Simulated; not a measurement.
# Sb6NaRb2, r2SCAN: a self-consistent calculation at fixed positions

Program: an electronic-structure code (development build), plane waves with its own PAW datasets. The cell is a crystal's, with a point defect. It was generated, and needn't be a real material.

## Input

Lengths are in Å, energies in eV and positions fractional. Keys for the starting density, mixing and convergence are left out.

```yaml
crystal:
  lattice:
    - [0.051878, 4.947848, 5.158999]
    - [5.03521, 0.051282, 5.159594]
    - [5.080018, 4.993251, 0.006475]
  atoms:
    - { symbol: Sb, position: [0.732552, 0.24422, 0.250477] }
    - { symbol: Sb, position: [0.241242, 0.744652, 0.238688] }
    - { symbol: Sb, position: [0.226014, 0.763348, 0.779537] }
    - { symbol: Sb, position: [0.739277, 0.253477, 0.749851] }
    - { symbol: Sb, position: [0.235005, 0.221674, 0.766082] }
    - { symbol: Sb, position: [0.747774, 0.769993, 0.246608] }
    - { symbol: Na, position: [0.495442, 0.484417, 0.510973] }
    - { symbol: Rb, position: [0.234621, 0.221115, 0.278301] }
    - { symbol: Rb, position: [0.759485, 0.749651, 0.737579] }
kpoints:
  mp_grid: { grid: [3, 3, 3], shift: [0.5, 0.5, 0.5] }
magnetization:
  spin_polarized: false
scf:
  occupations: { method: fermi_dirac, width: 0.0364 }
  lower_state_search: "off"
hamiltonian:
  pseudopotentials: { kind: paw }
  xc: r2scan
basis:
  ecutwfc: 500
```

## Result

- Free energy: -47037.0833 eV per cell, -5226.3426 eV per atom (its zero depends on the PAW datasets)
- Energy extrapolated to zero smearing: -47037.0724 eV per cell
- Valence electrons: 117
- k-points at the start of the run: 14
- Spin: not polarised

Electrons near each atom are the smooth valence density's integral over a sphere (radii in Å: Sb 1.40, Na 1.40, Rb 1.40). The spheres may overlap, only waves up to 11 Å⁻¹ are summed, and the values aren't ionic charges.

| Atom | Electrons |
|---|---|
| Sb 1 | 12.99 |
| Sb 2 | 12.98 |
| Sb 3 | 12.97 |
| Sb 4 | 13.01 |
| Sb 5 | 12.98 |
| Sb 6 | 12.97 |
| Na 7 | 9.00 |
| Rb 8 | 7.54 |
| Rb 9 | 7.54 |

Long-wave Fourier components of the smooth valence density, as its integral over the cell times exp(-iG·r), in electrons:

| h k l | d, Å | Re | Im |
|---|---|---|---|
| 1 1 1 | 5.865 | -0.56 | -0.18 |
| 0 0 1 | 5.855 | -5.12 | 0.39 |
| 0 1 0 | 5.784 | -2.13 | -0.65 |
| 1 0 0 | 5.783 | -5.62 | -0.06 |
| 1 1 0 | 5.156 | 19.4 | 1.85 |
| 0 1 1 | 5.031 | 19.2 | 3.17 |
| 1 0 1 | 4.944 | 18.9 | -1.04 |
| 1 2 1 | 3.603 | -2.29 | 3.77 |
| 1 0 -1 | 3.598 | -2.55 | -4.51 |
| 2 1 1 | 3.571 | -2.75 | -0.93 |
| 0 1 -1 | 3.567 | -3.09 | 3.29 |
| 1 1 2 | 3.561 | -2.26 | -1.13 |
| 1 -1 0 | 3.493 | -2.94 | -4.82 |
| 2 2 1 | 3.098 | -6.12 | -1.01 |

This state isn't known to be the ground state.
